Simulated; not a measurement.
# Hf2Ga4, a composed functional: a self-consistent calculation at fixed positions

Program: an electronic-structure code (development build), plane waves with its own PAW datasets. The cell is a known structure type with other elements put in, at an estimated volume. It was generated, and needn't be a real material.

## Input

Lengths are in Å, energies in eV and positions fractional. Keys for the starting density, mixing and convergence are left out.

```yaml
crystal:
  lattice:
    - [2.162234, 3.745098, 0.0]
    - [-2.162234, 3.745098, 0.0]
    - [0.0, 0.0, 6.989639]
  atoms:
    - { symbol: Hf, position: [0.0, 0.0, 0.25] }
    - { symbol: Hf, position: [0.0, 0.0, 0.75] }
    - { symbol: Ga, position: [0.3333, 0.3334, 0.04106] }
    - { symbol: Ga, position: [0.6666, 0.6667, 0.54106] }
    - { symbol: Ga, position: [0.3333, 0.3334, 0.45894] }
    - { symbol: Ga, position: [0.6667, 0.6667, 0.95894] }
kpoints:
  mp_grid: { grid: [5, 5, 3], shift: [0.0, 0.0, 0.5] }
magnetization:
  spin_polarized: false
scf:
  occupations: { method: fermi_dirac, width: 0.0125 }
  lower_state_search: "off"
hamiltonian:
  pseudopotentials: { kind: paw }
  xc: { exchange: r2scan, correlation: pbesol }
basis:
  ecutwfc: 500
```

## Result

- Free energy: -46672.7195 eV per cell, -7778.7866 eV per atom (its zero depends on the PAW datasets)
- Energy extrapolated to zero smearing: -46672.7180 eV per cell
- Valence electrons: 104
- k-points at the start of the run: 24
- Spin: not polarised

Electrons near each atom are the smooth valence density's integral over a sphere (radii in Å: Hf 1.40, Ga 1.40). The spheres may overlap, only waves up to 11 Å⁻¹ are summed, and the values aren't ionic charges.

| Atom | Electrons |
|---|---|
| Hf 1 | 23.81 |
| Hf 2 | 23.81 |
| Ga 3 | 12.26 |
| Ga 4 | 12.26 |
| Ga 5 | 12.26 |
| Ga 6 | 12.26 |

Long-wave Fourier components of the smooth valence density, as the integral over the cell of the density times exp(-iG·r), in electrons:

| h k l | d, Å | Re | Im |
|---|---|---|---|
| 0 1 0 | 3.745 | 19.0 | 0.01 |
| 1 1 0 | 3.745 | 19.1 | 0.00 |
| 1 0 0 | 3.745 | 19.1 | 0.00 |
| 0 0 2 | 3.495 | -3.67 | 0.00 |
| 0 1 1 | 3.301 | -8.47 | 0.00 |
| 0 1 -1 | 3.301 | 8.47 | 0.00 |
| 1 1 1 | 3.301 | 8.47 | 0.00 |
| 1 1 -1 | 3.301 | -8.48 | 0.00 |
| 1 0 1 | 3.301 | -8.47 | 0.00 |
| 1 0 -1 | 3.301 | 8.48 | 0.00 |
| 0 1 2 | 2.555 | -45.0 | 0.00 |
| 0 1 -2 | 2.555 | -45.0 | 0.00 |
| 1 1 2 | 2.555 | -45.0 | 0.00 |
| 1 1 -2 | 2.555 | -45.0 | 0.00 |

This state isn't known to be the ground state.
